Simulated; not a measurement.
# SiAl, PBE: a self-consistent calculation at fixed positions

Program: an electronic-structure code (development build), plane waves with its own PAW datasets. The system is an isolated atom, molecule or cluster in a periodic box.

## Input

Lengths are in Å, energies in eV and positions fractional. Keys for the starting density, mixing and convergence are left out.

```yaml
crystal:
  lattice:
    - [10.10981, 0.0, 0.0]
    - [0.0, 6.626922, 0.0]
    - [0.0, 0.0, 11.019076]
  atoms:
    - { symbol: Si, position: [0.251561, 0.993374, 0.706582] }
    - { symbol: Al, position: [0.34269, 0.913862, 0.434365] }
kpoints:
  mp_grid: { grid: [1, 1, 1], shift: [0.0, 0.0, 0.0] }
magnetization:
  spin_polarized: false
scf:
  occupations: { method: fermi_dirac }
  lower_state_search: "off"
hamiltonian:
  pseudopotentials: { kind: paw }
  xc: pbe
basis:
  ecutwfc: 420
```

## Result

- Free energy: -1166.7491 eV per cell, -583.3745 eV per atom (its zero depends on the PAW datasets)
- Energy extrapolated to zero smearing: -1166.5865 eV per cell
- Valence electrons: 7
- k-points at the start of the run: 1
- Spin: not polarised

Electrons near each atom are the smooth valence density's integral over a sphere (radii in Å: Si 1.40, Al 1.40). The spheres may overlap, only waves up to 11 Å⁻¹ are summed, and the values aren't ionic charges.

| Atom | Electrons |
|---|---|
| Si 1 | 2.60 |
| Al 2 | 1.52 |

Long-wave Fourier components of the smooth valence density, as its integral over the cell times exp(-iG·r), in electrons:

| h k l | d, Å | Re | Im |
|---|---|---|---|
| 0 0 1 | 11.019 | -3.23 | 2.50 |
| 1 0 0 | 10.110 | -1.40 | -5.67 |
| 1 0 1 | 7.449 | 3.46 | 2.97 |
| 1 0 -1 | 7.449 | -1.29 | 2.00 |
| 0 1 0 | 6.627 | 4.89 | 1.19 |
| 0 1 1 | 5.679 | -1.86 | 1.20 |
| 0 1 -1 | 5.679 | -2.44 | -2.96 |
| 1 1 0 | 5.542 | 0.01 | -4.55 |
| 1 -1 0 | 5.542 | -1.74 | -3.51 |
| 0 0 2 | 5.510 | -1.13 | -0.20 |
| 2 0 0 | 5.055 | -3.07 | 1.51 |
| 1 1 1 | 4.951 | 1.78 | 2.18 |
| 1 1 -1 | 4.951 | -1.72 | 1.98 |
| 1 -1 1 | 4.951 | 3.46 | 1.75 |

This state isn't known to be the ground state.
